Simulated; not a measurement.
# Tm2Cl4, r2SCAN: a self-consistent calculation at fixed positions

Program: an electronic-structure code (development build), plane waves with its own PAW datasets. The cell is a known structure type with other elements put in, at an estimated volume. It was generated, and needn't be a real material.

## Input

Lengths are in Å, energies in eV and positions fractional. Keys for the starting density, mixing and convergence are left out.

```yaml
crystal:
  lattice:
    - [3.36041416, 3.36041416, 0.0]
    - [-3.36041416, 3.36041416, 0.0]
    - [0.0, 0.0, 6.72082832]
  atoms:
    - { symbol: Tm, position: [0.0, 0.0, 0.0], spin: 1.0 }
    - { symbol: Tm, position: [0.5, 0.5, 0.5], spin: 1.0 }
    - { symbol: Cl, position: [0.5, 0.0, 0.25] }
    - { symbol: Cl, position: [0.0, 0.5, 0.75] }
    - { symbol: Cl, position: [0.5, 0.0, 0.75] }
    - { symbol: Cl, position: [0.0, 0.5, 0.25] }
kpoints:
  mp_grid: { grid: [4, 4, 3], shift: [0.0, 0.0, 0.0] }
magnetization:
  spin_polarized: true
scf:
  occupations: { method: gaussian, width: 0.0509 }
hamiltonian:
  pseudopotentials: { kind: paw }
  xc: r2scan
basis:
  ecutwfc: 500
```

## Result

- Free energy: -30194.8732 eV per cell, -5032.4789 eV per atom (its zero depends on the PAW datasets)
- Energy extrapolated to zero smearing: -30194.8732 eV per cell
- Valence electrons: 74
- k-points at the start of the run: 12
- Spin: collinear
- Total spin moment of the cell: about 2.0 μB

Electrons near each atom are the smooth valence density's integral over a sphere (radii in Å: Tm 1.40, Cl 1.28). The spheres may overlap, only waves up to 11 Å⁻¹ are summed, and the values aren't ionic charges. The spin moments are the program's own, from other spheres that don't overlap.

| Atom | Electrons | Spin moment, μB |
|---|---|---|
| Tm 1 | 20.79 | 1.02 |
| Tm 2 | 20.79 | 1.02 |
| Cl 3 | 6.29 | 0.00 |
| Cl 4 | 6.29 | 0.00 |
| Cl 5 | 6.29 | 0.00 |
| Cl 6 | 6.29 | 0.00 |

Long-wave Fourier components of the smooth valence density, as the integral over the cell of the density times exp(-iG·r), in electrons:

| h k l | d, Å | Re | Im |
|---|---|---|---|
| 0 1 1 | 3.880 | 35.8 | 0.00 |
| 0 1 -1 | 3.880 | 35.8 | 0.00 |
| 1 0 1 | 3.880 | 35.8 | 0.00 |
| 1 0 -1 | 3.880 | 35.8 | 0.00 |
| 0 0 2 | 3.360 | 17.3 | 0.00 |
| 1 1 0 | 3.360 | 17.3 | 0.00 |
| 1 -1 0 | 3.360 | 17.3 | 0.00 |
| 0 2 0 | 2.376 | 36.6 | 0.00 |
| 1 1 2 | 2.376 | 36.6 | 0.00 |
| 1 1 -2 | 2.376 | 36.6 | 0.00 |
| 1 -1 2 | 2.376 | 36.6 | 0.00 |
| 1 -1 -2 | 2.376 | 36.6 | 0.00 |
| 2 0 0 | 2.376 | 36.6 | 0.00 |
| 0 1 3 | 2.026 | 23.9 | 0.00 |

This state isn't known to be the ground state. An open f shell has many self-consistent states, and a run often ends in a higher one.
